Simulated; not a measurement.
# Gd2Rh4, PBE: a self-consistent calculation at fixed positions

Program: an electronic-structure code (development build), plane waves with its own PAW datasets. The cell is a known structure type with other elements put in, at an estimated volume. It was generated, and needn't be a real material.

## Input

Lengths are in Å, energies in eV and positions fractional. Keys for the starting density, mixing and convergence are left out.

```yaml
crystal:
  lattice:
    - [0.0, 3.780071, 3.780071]
    - [3.780071, 0.0, 3.780071]
    - [3.780071, 3.780071, 0.0]
  atoms:
    - { symbol: Gd, position: [0.0, 0.0, 0.0] }
    - { symbol: Gd, position: [0.25, 0.25, 0.25] }
    - { symbol: Rh, position: [0.625, 0.625, 0.625] }
    - { symbol: Rh, position: [0.125, 0.625, 0.625] }
    - { symbol: Rh, position: [0.625, 0.625, 0.125] }
    - { symbol: Rh, position: [0.625, 0.125, 0.625] }
kpoints:
  mp_grid: { grid: [4, 4, 4], shift: [0.0, 0.0, 0.0] }
magnetization:
  spin_polarized: false
scf:
  occupations: { method: fermi_dirac }
  lower_state_search: "off"
hamiltonian:
  pseudopotentials: { kind: paw }
  xc: pbe
basis:
  ecutwfc: 420
```

## Result

- Free energy: -44265.9797 eV per cell, -7377.6633 eV per atom (its zero depends on the PAW datasets)
- Energy extrapolated to zero smearing: -44265.1551 eV per cell
- Valence electrons: 104
- k-points at the start of the run: 8
- Spin: not polarised

Electrons near each atom are the smooth valence density's integral over a sphere (radii in Å: Gd 1.40, Rh 1.40). The spheres may overlap, only waves up to 11 Å⁻¹ are summed, and the values aren't ionic charges.

| Atom | Electrons |
|---|---|
| Gd 1 | 15.93 |
| Gd 2 | 15.93 |
| Rh 3 | 16.33 |
| Rh 4 | 16.33 |
| Rh 5 | 16.33 |
| Rh 6 | 16.33 |

Long-wave Fourier components of the smooth valence density, as its integral over the cell times exp(-iG·r), in electrons:

| h k l | d, Å | Re | Im |
|---|---|---|---|
| 1 1 1 | 4.365 | -5.60 | -5.60 |
| 0 0 1 | 4.365 | -5.60 | 5.60 |
| 0 1 0 | 4.365 | -5.60 | 5.60 |
| 1 0 0 | 4.365 | -5.60 | 5.60 |
| 0 1 -1 | 2.673 | 18.8 | 0.00 |
| 1 0 -1 | 2.673 | 18.8 | 0.00 |
| 1 1 2 | 2.673 | 18.8 | 0.00 |
| 1 2 1 | 2.673 | 18.8 | 0.00 |
| 1 -1 0 | 2.673 | 18.8 | 0.00 |
| 2 1 1 | 2.673 | 18.8 | 0.00 |
| 0 1 2 | 2.280 | 19.3 | 19.3 |
| 0 2 1 | 2.280 | 19.3 | 19.3 |
| 1 0 2 | 2.280 | 19.3 | 19.3 |
| 1 2 2 | 2.280 | 19.3 | -19.3 |

This state isn't known to be the ground state.
